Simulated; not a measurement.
# NiN, a composed functional: a self-consistent calculation at fixed positions

Program: an electronic-structure code (development build), plane waves with its own PAW datasets. The system is an isolated atom, molecule or cluster in a periodic box.

## Input

Lengths are in Å, energies in eV and positions fractional. Keys for the starting density, mixing and convergence are left out.

```yaml
crystal:
  lattice:
    - [13.015175, 0.0, 0.0]
    - [0.0, 9.405027, 0.0]
    - [0.0, 0.0, 10.648295]
  atoms:
    - { symbol: Ni, position: [0.12333, 0.875355, 0.161485] }
    - { symbol: "N", position: [0.268892, 0.948621, 0.194858] }
kpoints:
  mp_grid: { grid: [1, 1, 1], shift: [0.0, 0.0, 0.0] }
magnetization:
  spin_polarized: false
scf:
  occupations: { method: gaussian, width: 0.1243 }
  lower_state_search: "off"
hamiltonian:
  pseudopotentials: { kind: paw }
  xc:
    exchange: { pbe: { weight: 1.0, kappa: 1.07, mu: 0.2351 } }
    correlation: lyp
basis:
  ecutwfc: 420
```

## Result

- Free energy: -6228.1854 eV per cell, -3114.0927 eV per atom (its zero depends on the PAW datasets)
- Energy extrapolated to zero smearing: -6228.1273 eV per cell
- Valence electrons: 23
- k-points at the start of the run: 1
- Spin: not polarised

Electrons near each atom are the smooth valence density's integral over a sphere (radii in Å: Ni 1.38, N 1.02). The spheres may overlap, only waves up to 11 Å⁻¹ are summed, and the values aren't ionic charges.

| Atom | Electrons |
|---|---|
| Ni 1 | 16.96 |
| N 2 | 4.17 |

Long-wave Fourier components of the smooth valence density, as its integral over the cell times exp(-iG·r), in electrons:

| h k l | d, Å | Re | Im |
|---|---|---|---|
| 1 0 0 | 13.015 | 11.8 | -17.3 |
| 0 0 1 | 10.648 | 10.8 | -19.4 |
| 0 1 0 | 9.405 | 16.9 | 13.6 |
| 1 0 1 | 8.242 | -8.55 | -17.7 |
| 1 0 -1 | 8.242 | 20.9 | 1.78 |
| 1 1 0 | 7.623 | 17.9 | -4.71 |
| 1 -1 0 | 7.623 | -1.89 | -21.2 |
| 0 1 1 | 7.049 | 19.2 | -7.63 |
| 0 1 -1 | 7.049 | -3.62 | 21.1 |
| 2 0 0 | 6.508 | -4.35 | -15.6 |
| 1 1 1 | 6.198 | 4.78 | -16.4 |
| 1 1 -1 | 6.198 | 13.3 | 13.4 |
| 1 -1 1 | 6.198 | -18.5 | -8.38 |
| 1 -1 -1 | 6.198 | 17.3 | -11.8 |

This state isn't known to be the ground state.
